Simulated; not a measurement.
# NaScTe2SnYbAu, a composed functional: a self-consistent calculation at fixed positions

Program: an electronic-structure code (development build), plane waves with its own PAW datasets. The cell is a stack of two films. It was generated, and needn't be a real material.

## Input

Lengths are in Å, energies in eV and positions fractional. Keys for the starting density, mixing and convergence are left out.

```yaml
crystal:
  lattice:
    - [4.377341, 0.001857, -0.001673]
    - [-2.187062, 3.822241, 0.003795]
    - [-0.00449, 0.009172, 11.810127]
  atoms:
    - { symbol: Na, position: [0.64262, 0.076704, 0.483086] }
    - { symbol: Sc, position: [0.313091, 0.401005, 0.214977] }
    - { symbol: Te, position: [0.981386, 0.744793, 0.332222] }
    - { symbol: Te, position: [0.651881, 0.066181, 0.077932] }
    - { symbol: Sn, position: [0.808192, 0.605869, 0.761493] }
    - { symbol: Yb, position: [0.116075, 0.256631, 0.919599] }
    - { symbol: Au, position: [0.184389, 0.265911, 0.653535] }
kpoints:
  mp_grid: { grid: [5, 5, 2], shift: [0.5, 0.0, 0.5] }
magnetization:
  spin_polarized: false
scf:
  occupations: { method: fermi_dirac }
  lower_state_search: "off"
hamiltonian:
  pseudopotentials: { kind: paw }
  xc: { exchange: r2scan, correlation: pbesol }
basis:
  ecutwfc: 500
```

## Result

- Free energy: -50691.2175 eV per cell, -7241.6025 eV per atom (its zero depends on the PAW datasets)
- Energy extrapolated to zero smearing: -50691.1397 eV per cell
- Valence electrons: 109
- k-points at the start of the run: 25
- Spin: not polarised

Electrons near each atom are the smooth valence density's integral over a sphere (radii in Å: Na 1.40, Sc 1.40, Te 1.40, Sn 1.40, Yb 1.40, Au 1.40). The spheres may overlap, only waves up to 11 Å⁻¹ are summed, and the values aren't ionic charges.

| Atom | Electrons |
|---|---|
| Na 1 | 8.24 |
| Sc 2 | 9.41 |
| Te 3 | 14.30 |
| Te 4 | 14.37 |
| Sn 5 | 12.27 |
| Yb 6 | 22.16 |
| Au 7 | 17.84 |

Long-wave Fourier components of the smooth valence density, as its integral over the cell times exp(-iG·r), in electrons:

| h k l | d, Å | Re | Im |
|---|---|---|---|
| 0 0 1 | 11.810 | 10.4 | 8.04 |
| 0 0 2 | 5.905 | -6.16 | 2.29 |
| 0 0 3 | 3.937 | 13.9 | 5.01 |
| 0 1 0 | 3.823 | 0.52 | -27.3 |
| 1 0 0 | 3.800 | 20.2 | -6.61 |
| 1 -1 0 | 3.797 | 17.7 | 13.1 |
| 0 1 1 | 3.639 | 18.1 | -23.1 |
| 0 1 -1 | 3.636 | -16.0 | -6.57 |
| 1 0 1 | 3.618 | 8.54 | 8.49 |
| 1 0 -1 | 3.618 | -4.77 | -13.6 |
| 1 -1 -1 | 3.617 | 8.75 | -0.14 |
| 1 -1 1 | 3.614 | -3.48 | 32.5 |
| 0 1 2 | 3.212 | 12.0 | -21.8 |
| 0 1 -2 | 3.207 | 33.5 | -12.2 |

This state isn't known to be the ground state.
